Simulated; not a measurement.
# Nb4Hf6Ga6, PBE: a self-consistent calculation at fixed positions

Program: an electronic-structure code (development build), plane waves with its own PAW datasets. The cell is a slab in vacuum. It was generated, and needn't be a real material.

## Input

Lengths are in Å, energies in eV and positions fractional. Keys for the starting density, mixing and convergence are left out.

```yaml
crystal:
  lattice:
    - [8.039657, 0.0, 0.0]
    - [3.9052, -6.775263, 0.0]
    - [0.0, 0.0, 14.150714]
  atoms:
    - { symbol: Nb, position: [0.337319, 0.328639, 0.24385] }
    - { symbol: Nb, position: [0.639957, 0.65653, 0.036857] }
    - { symbol: Nb, position: [0.665896, 0.682143, 0.246913] }
    - { symbol: Nb, position: [0.324429, 0.32607, 0.061569] }
    - { symbol: Hf, position: [0.75323, 0.213053, 0.350641] }
    - { symbol: Hf, position: [0.03573, 0.273988, 0.14912] }
    - { symbol: Hf, position: [0.217739, 0.981574, 0.341951] }
    - { symbol: Hf, position: [0.233183, 0.770545, 0.155601] }
    - { symbol: Hf, position: [0.98555, 0.744834, 0.350321] }
    - { symbol: Hf, position: [0.772287, 0.999052, 0.143691] }
    - { symbol: Ga, position: [0.393623, 0.587715, 0.351606] }
    - { symbol: Ga, position: [0.988085, 0.636095, 0.152106] }
    - { symbol: Ga, position: [0.623437, 0.95338, 0.34918] }
    - { symbol: Ga, position: [0.632539, 0.390474, 0.171581] }
    - { symbol: Ga, position: [0.031751, 0.347486, 0.335926] }
    - { symbol: Ga, position: [0.38759, 0.996115, 0.161051] }
kpoints:
  mp_grid: { grid: [3, 3, 1], shift: [0.5, 0.0, 0.0] }
magnetization:
  spin_polarized: false
scf:
  occupations: { method: fermi_dirac }
  lower_state_search: "off"
hamiltonian:
  pseudopotentials: { kind: paw }
  xc: pbe
basis:
  ecutwfc: 420
```

## Result

- Free energy: -135224.3931 eV per cell, -8451.5246 eV per atom (its zero depends on the PAW datasets)
- Energy extrapolated to zero smearing: -135224.0354 eV per cell
- Valence electrons: 286
- k-points at the start of the run: 5
- Spin: not polarised

Electrons near each atom are the smooth valence density's integral over a sphere (radii in Å: Nb 1.40, Hf 1.40, Ga 1.40). The spheres may overlap, only waves up to 11 Å⁻¹ are summed, and the values aren't ionic charges.

| Atom | Electrons |
|---|---|
| Nb 1 | 11.37 |
| Nb 2 | 11.01 |
| Nb 3 | 11.32 |
| Nb 4 | 11.28 |
| Hf 5 | 23.79 |
| Hf 6 | 24.04 |
| Hf 7 | 23.95 |
| Hf 8 | 23.90 |
| Hf 9 | 23.86 |
| Hf 10 | 23.86 |
| Ga 11 | 12.12 |
| Ga 12 | 12.45 |
| Ga 13 | 12.33 |
| Ga 14 | 12.26 |
| Ga 15 | 12.31 |
| Ga 16 | 12.47 |

Long-wave Fourier components of the smooth valence density, as its integral over the cell times exp(-iG·r), in electrons:

| h k l | d, Å | Re | Im |
|---|---|---|---|
| 0 0 1 | 14.151 | 24.2 | -221 |
| 0 0 2 | 7.075 | -79.4 | -14.2 |
| 1 0 0 | 6.965 | 22.7 | -3.61 |
| 1 1 0 | 6.863 | 10.8 | 3.20 |
| 0 1 0 | 6.775 | 19.3 | 4.89 |
| 1 0 1 | 6.249 | -13.2 | -25.9 |
| 1 0 -1 | 6.249 | -3.63 | 17.7 |
| 1 1 1 | 6.175 | -12.6 | -16.5 |
| 1 1 -1 | 6.175 | -18.4 | 6.47 |
| 0 1 1 | 6.111 | -9.01 | -20.5 |
| 0 1 -1 | 6.111 | -14.3 | 17.1 |
| 1 0 2 | 4.964 | -18.9 | 8.91 |
| 1 0 -2 | 4.964 | -3.42 | 1.59 |
| 1 1 2 | 4.926 | -10.2 | 16.1 |

This state isn't known to be the ground state.
